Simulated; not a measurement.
# Co2La2Ge2, a composed functional +U: a self-consistent calculation at fixed positions

Program: an electronic-structure code (development build), plane waves with its own PAW datasets. The cell matches entry 1528194 of the Crystallography Open Database, at 1.025 times its volume per atom.

## Input

Lengths are in Å, energies in eV and positions fractional. Keys for the starting density, mixing and convergence are left out.

```yaml
crystal:
  lattice:
    - [4.228259, 0.0, 0.0]
    - [0.0, 4.228259, 0.0]
    - [0.0, 0.0, 7.085409]
  atoms:
    - { symbol: Co, position: [0.0, 0.0, 0.0] }
    - { symbol: Co, position: [0.5, 0.5, 0.0] }
    - { symbol: La, position: [0.0, 0.5, 0.33] }
    - { symbol: La, position: [0.5, 0.0, 0.67] }
    - { symbol: Ge, position: [0.0, 0.5, 0.83] }
    - { symbol: Ge, position: [0.5, 0.0, 0.17] }
kpoints:
  mp_grid: { grid: [4, 4, 3], shift: [0.0, 0.0, 0.0] }
magnetization:
  spin_polarized: false
scf:
  occupations: { method: fermi_dirac }
  lower_state_search: "off"
hamiltonian:
  pseudopotentials: { kind: paw }
  xc: { exchange: rpw86, correlation: pbe }
  hubbard:
    projectors: all-electron-ortho-atomic
    sites: [{ species: La, l: f, u_eff: 3.68 }]
basis:
  ecutwfc: 420
```

## Result

- Free energy: -31573.9909 eV per cell, -5262.3318 eV per atom (its zero depends on the PAW datasets)
- Energy extrapolated to zero smearing: -31573.8791 eV per cell
- Valence electrons: 84
- k-points at the start of the run: 12
- Spin: not polarised

Electrons near each atom are the smooth valence density's integral over a sphere (radii in Å: Co 1.39, La 1.40, Ge 1.40). The spheres may overlap, only waves up to 11 Å⁻¹ are summed, and the values aren't ionic charges.

| Atom | Electrons |
|---|---|
| Co 1 | 16.78 |
| Co 2 | 16.78 |
| La 3 | 8.26 |
| La 4 | 8.26 |
| Ge 5 | 13.24 |
| Ge 6 | 13.24 |

Eigenvalues of the Hubbard occupation matrices (for one spin):

- La 3 4f: 0.01 0.01 0.01 0.01 0.01 0.01 0.01
- La 4 4f: 0.01 0.01 0.01 0.01 0.01 0.01 0.01

Long-wave Fourier components of the smooth valence density, as its integral over the cell times exp(-iG·r), in electrons:

| h k l | d, Å | Re | Im |
|---|---|---|---|
| 0 0 1 | 7.085 | 36.0 | 0.00 |
| 0 1 1 | 3.631 | 0.00 | -9.53 |
| 0 1 -1 | 3.631 | 0.00 | 9.53 |
| 1 0 1 | 3.631 | 0.00 | 9.53 |
| 1 0 -1 | 3.631 | 0.00 | -9.53 |
| 0 0 2 | 3.543 | 10.1 | 0.00 |
| 1 1 0 | 2.990 | -1.95 | 0.00 |
| 1 -1 0 | 2.990 | -1.95 | 0.00 |
| 1 1 1 | 2.755 | 18.6 | 0.00 |
| 1 1 -1 | 2.755 | 18.6 | 0.00 |
| 1 -1 1 | 2.755 | 18.6 | 0.00 |
| 1 -1 -1 | 2.755 | 18.6 | 0.00 |
| 0 1 2 | 2.716 | 0.00 | -20.8 |
| 0 1 -2 | 2.716 | 0.00 | 20.8 |

This state isn't known to be the ground state.
